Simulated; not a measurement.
# PPb, PBE: a self-consistent calculation at fixed positions

Program: an electronic-structure code (development build), plane waves with its own PAW datasets. The system is an isolated atom, molecule or cluster in a periodic box.

## Input

Lengths are in Å, energies in eV and positions fractional. Keys for the starting density, mixing and convergence are left out.

```yaml
crystal:
  lattice:
    - [9.442928, 0.0, 0.0]
    - [0.0, 8.570414, 0.0]
    - [0.0, 0.0, 10.777308]
  atoms:
    - { symbol: P, position: [0.437211011, 0.518290066, 0.614178462], spin: 0.5 }
    - { symbol: Pb, position: [0.562788989, 0.481709934, 0.385821538], spin: 0.5 }
kpoints:
  mp_grid: { grid: [1, 1, 1], shift: [0.0, 0.0, 0.0] }
magnetization:
  spin_polarized: true
scf:
  occupations: { method: gaussian, width: 0.0264 }
hamiltonian:
  pseudopotentials: { kind: paw }
  xc: pbe
basis:
  ecutwfc: 420
```

## Result

- Free energy: -12658.2225 eV per cell, -6329.1113 eV per atom (its zero depends on the PAW datasets)
- Energy extrapolated to zero smearing: -12658.2225 eV per cell
- Valence electrons: 19
- k-points at the start of the run: 1
- Spin: collinear
- Total spin moment of the cell: about 1.0 μB

Electrons near each atom are the smooth valence density's integral over a sphere (radii in Å: P 1.39, Pb 1.40). The spheres may overlap, only waves up to 11 Å⁻¹ are summed, and the values aren't ionic charges. The spin moments are the program's own, from other spheres that don't overlap.

| Atom | Electrons | Spin moment, μB |
|---|---|---|
| P 1 | 3.92 | 0.63 |
| Pb 2 | 11.86 | -0.03 |

Long-wave Fourier components of the smooth valence density, as its integral over the cell times exp(-iG·r), in electrons:

| h k l | d, Å | Re | Im |
|---|---|---|---|
| 0 0 1 | 10.777 | -13.4 | -5.33 |
| 1 0 0 | 9.443 | -16.1 | 3.10 |
| 0 1 0 | 8.570 | -17.1 | -0.92 |
| 1 0 1 | 7.102 | 15.5 | 2.49 |
| 1 0 -1 | 7.102 | 7.27 | -6.92 |
| 0 1 1 | 6.708 | 10.9 | 5.72 |
| 0 1 -1 | 6.708 | 13.2 | -4.40 |
| 1 1 0 | 6.346 | 15.4 | -2.14 |
| 1 -1 0 | 6.346 | 13.7 | -3.74 |
| 1 1 1 | 5.469 | -13.6 | -3.19 |
| 1 1 -1 | 5.469 | -8.15 | 6.25 |
| 1 -1 1 | 5.469 | -14.4 | -1.55 |
| 1 -1 -1 | 5.469 | -5.01 | 6.93 |
| 0 0 2 | 5.389 | 2.05 | 7.21 |

This state isn't known to be the ground state.
